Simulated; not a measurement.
# Ba2F2Zn2Sb2, r2SCAN: a self-consistent calculation at fixed positions

Program: an electronic-structure code (development build), plane waves with its own PAW datasets. The cell is disordered. It was generated, and needn't be a real material.

## Input

Lengths are in Å, energies in eV and positions fractional. Keys for the starting density, mixing and convergence are left out.

```yaml
crystal:
  lattice:
    - [5.389572, -0.054218, 0.777332]
    - [1.013209, 6.459007, 0.010341]
    - [-0.509553, -0.505267, 6.032121]
  atoms:
    - { symbol: Ba, position: [0.750918, 0.950062, 0.671611] }
    - { symbol: Ba, position: [0.135161, 0.523778, 0.088081] }
    - { symbol: F, position: [0.409836, 0.879588, 0.12096] }
    - { symbol: F, position: [0.476066, 0.187567, 0.402157] }
    - { symbol: Zn, position: [0.685259, 0.269658, 0.121777] }
    - { symbol: Zn, position: [0.264012, 0.845276, 0.776491] }
    - { symbol: Sb, position: [0.088545, 0.313328, 0.563028] }
    - { symbol: Sb, position: [0.566668, 0.471083, 0.643877] }
kpoints:
  mp_grid: { grid: [4, 3, 3], shift: [0.0, 0.0, 0.5] }
magnetization:
  spin_polarized: false
scf:
  occupations: { method: fermi_dirac }
  lower_state_search: "off"
hamiltonian:
  pseudopotentials: { kind: paw }
  xc: r2scan
total_charge: 2
basis:
  ecutwfc: 500
```

## Result

- Free energy: -33214.2716 eV per cell, -4151.7840 eV per atom (its zero depends on the PAW datasets)
- Energy extrapolated to zero smearing: -33214.2103 eV per cell
- Valence electrons: 86
- k-points at the start of the run: 19
- Spin: not polarised

Electrons near each atom are the smooth valence density's integral over a sphere (radii in Å: Ba 1.40, F 0.96, Zn 1.40, Sb 1.40). The spheres may overlap, only waves up to 11 Å⁻¹ are summed, and the values aren't ionic charges.

| Atom | Electrons |
|---|---|
| Ba 1 | 7.32 |
| Ba 2 | 7.30 |
| F 3 | 6.60 |
| F 4 | 6.70 |
| Zn 5 | 10.93 |
| Zn 6 | 11.04 |
| Sb 7 | 12.98 |
| Sb 8 | 12.95 |

Long-wave Fourier components of the smooth valence density, as its integral over the cell times exp(-iG·r), in electrons:

| h k l | d, Å | Re | Im |
|---|---|---|---|
| 0 1 0 | 6.435 | -5.91 | -14.4 |
| 0 0 1 | 6.031 | -8.01 | 12.3 |
| 1 0 0 | 5.374 | -13.4 | -5.28 |
| 0 1 -1 | 4.647 | 15.7 | 14.0 |
| 1 1 0 | 4.469 | 9.45 | -3.65 |
| 0 1 1 | 4.190 | -5.37 | 11.4 |
| 1 0 1 | 4.169 | 3.45 | 2.73 |
| 1 0 -1 | 3.872 | -6.38 | -2.99 |
| 1 -1 0 | 3.850 | -16.0 | -1.59 |
| 1 1 -1 | 3.608 | 0.62 | -7.81 |
| 1 1 1 | 3.573 | 17.6 | 9.00 |
| 1 -1 1 | 3.429 | -22.5 | 8.59 |
| 0 2 0 | 3.218 | -6.23 | 23.1 |
| 1 -1 -1 | 3.088 | -15.7 | -14.8 |

This state isn't known to be the ground state.
